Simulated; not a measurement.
# Cd6Cs2Te, a composed functional: a self-consistent calculation at fixed positions

Program: an electronic-structure code (development build), plane waves with its own PAW datasets. The cell is a known structure type with other elements put in, at an estimated volume. It was generated, and needn't be a real material.

## Input

Lengths are in Å, energies in eV and positions fractional. Keys for the starting density, mixing and convergence are left out.

```yaml
crystal:
  lattice:
    - [0.0, 5.142917, 5.142917]
    - [5.142917, 0.0, 5.142917]
    - [5.142917, 5.142917, 0.0]
  atoms:
    - { symbol: Cd, position: [0.75, 0.25, 0.25] }
    - { symbol: Cd, position: [0.25, 0.75, 0.25] }
    - { symbol: Cd, position: [0.25, 0.75, 0.75] }
    - { symbol: Cd, position: [0.75, 0.25, 0.75] }
    - { symbol: Cd, position: [0.25, 0.25, 0.75] }
    - { symbol: Cd, position: [0.75, 0.75, 0.25] }
    - { symbol: Cs, position: [0.25, 0.25, 0.25] }
    - { symbol: Cs, position: [0.75, 0.75, 0.75] }
    - { symbol: Te, position: [0.0, 0.0, 0.0] }
kpoints:
  mp_grid: { grid: [3, 3, 3], shift: [0.0, 0.0, 0.0] }
magnetization:
  spin_polarized: false
scf:
  occupations: { method: gaussian, width: 0.1802 }
  lower_state_search: "off"
hamiltonian:
  pseudopotentials: { kind: paw }
  xc: { exchange: pbe, correlation: pbe }
basis:
  ecutwfc: 420
```

## Result

- Free energy: -67843.5032 eV per cell, -7538.1670 eV per atom (its zero depends on the PAW datasets)
- Energy extrapolated to zero smearing: -67843.4791 eV per cell
- Valence electrons: 154
- k-points at the start of the run: 4
- Spin: not polarised

Electrons near each atom are the smooth valence density's integral over a sphere (radii in Å: Cd 1.40, Cs 1.40, Te 1.40). The spheres may overlap, only waves up to 11 Å⁻¹ are summed, and the values aren't ionic charges.

| Atom | Electrons |
|---|---|
| Cd 1 | 18.77 |
| Cd 2 | 18.77 |
| Cd 3 | 18.77 |
| Cd 4 | 18.77 |
| Cd 5 | 18.77 |
| Cd 6 | 18.77 |
| Cs 7 | 6.72 |
| Cs 8 | 6.72 |
| Te 9 | 14.56 |

Long-wave Fourier components of the smooth valence density, as its integral over the cell times exp(-iG·r), in electrons:

| h k l | d, Å | Re | Im |
|---|---|---|---|
| 0 0 1 | 5.939 | 13.5 | 0.00 |
| 0 1 0 | 5.939 | 13.5 | 0.00 |
| 1 0 0 | 5.939 | 13.5 | 0.00 |
| 1 1 1 | 5.939 | 13.5 | 0.00 |
| 0 1 1 | 5.143 | 35.6 | 0.00 |
| 1 0 1 | 5.143 | 35.6 | 0.00 |
| 1 1 0 | 5.143 | 35.6 | 0.00 |
| 1 2 1 | 3.637 | -11.0 | 0.00 |
| 2 1 1 | 3.637 | -11.0 | 0.00 |
| 0 1 -1 | 3.637 | -11.0 | 0.00 |
| 1 0 -1 | 3.637 | -11.0 | 0.00 |
| 1 1 2 | 3.637 | -11.0 | 0.00 |
| 1 -1 0 | 3.637 | -11.0 | 0.00 |
| 1 2 2 | 3.101 | 9.67 | 0.00 |

This state isn't known to be the ground state.
